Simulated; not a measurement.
# S2Bi4As, r2SCAN: a self-consistent calculation at fixed positions

Program: an electronic-structure code (development build), plane waves with its own PAW datasets. The cell is a crystal's, with a point defect. It was generated, and needn't be a real material.

## Input

Lengths are in Å, energies in eV and positions fractional. Keys for the starting density, mixing and convergence are left out.

```yaml
crystal:
  lattice:
    - [6.669633, -0.032308, 0.014126]
    - [-3.362796, 5.815711, 0.062558]
    - [0.018453, 0.105017, 8.689838]
  atoms:
    - { symbol: S, position: [0.309411, 0.676761, 0.257022] }
    - { symbol: S, position: [0.668588, 0.319982, 0.753692] }
    - { symbol: Bi, position: [0.018877, 0.007318, 0.011011] }
    - { symbol: Bi, position: [0.035706, 0.000459, 0.517545] }
    - { symbol: Bi, position: [0.651619, 0.313164, 0.24478] }
    - { symbol: Bi, position: [0.329487, 0.65275, 0.723418] }
    - { symbol: As, position: [0.464707, 0.42866, 0.514375] }
kpoints:
  mp_grid: { grid: [3, 3, 2], shift: [0.0, 0.5, 0.0] }
magnetization:
  spin_polarized: false
scf:
  occupations: { method: cold, width: 0.0191 }
  lower_state_search: "off"
hamiltonian:
  pseudopotentials: { kind: paw }
  xc: r2scan
basis:
  ecutwfc: 500
```

## Result

- Free energy: -56311.9037 eV per cell, -8044.5577 eV per atom (its zero depends on the PAW datasets)
- Energy extrapolated to zero smearing: -56311.9034 eV per cell
- Valence electrons: 87
- k-points at the start of the run: 10
- Spin: not polarised

Electrons near each atom are the smooth valence density's integral over a sphere (radii in Å: S 1.32, Bi 1.40, As 1.40). The spheres may overlap, only waves up to 11 Å⁻¹ are summed, and the values aren't ionic charges.

| Atom | Electrons |
|---|---|
| S 1 | 4.87 |
| S 2 | 4.91 |
| Bi 3 | 12.53 |
| Bi 4 | 12.58 |
| Bi 5 | 12.50 |
| Bi 6 | 12.53 |
| As 7 | 13.76 |

Long-wave Fourier components of the smooth valence density, as its integral over the cell times exp(-iG·r), in electrons:

| h k l | d, Å | Re | Im |
|---|---|---|---|
| 0 0 1 | 8.688 | -15.9 | 1.63 |
| 1 -1 0 | 5.806 | 18.9 | -6.34 |
| 0 1 0 | 5.798 | -3.45 | -7.61 |
| 1 0 0 | 5.757 | -5.91 | -8.18 |
| 0 1 1 | 4.877 | 1.33 | 0.30 |
| 1 -1 -1 | 4.846 | 0.88 | -0.71 |
| 1 0 1 | 4.834 | 24.2 | 6.13 |
| 1 -1 1 | 4.809 | -22.9 | 5.12 |
| 0 1 -1 | 4.770 | 22.9 | 5.25 |
| 1 0 -1 | 4.765 | 1.89 | 6.07 |
| 0 0 2 | 4.344 | 3.94 | -9.59 |
| 0 1 2 | 3.517 | 20.2 | -3.50 |
| 1 0 2 | 3.494 | 15.8 | -4.81 |
| 1 -1 -2 | 3.492 | 39.4 | -1.04 |

This state isn't known to be the ground state.
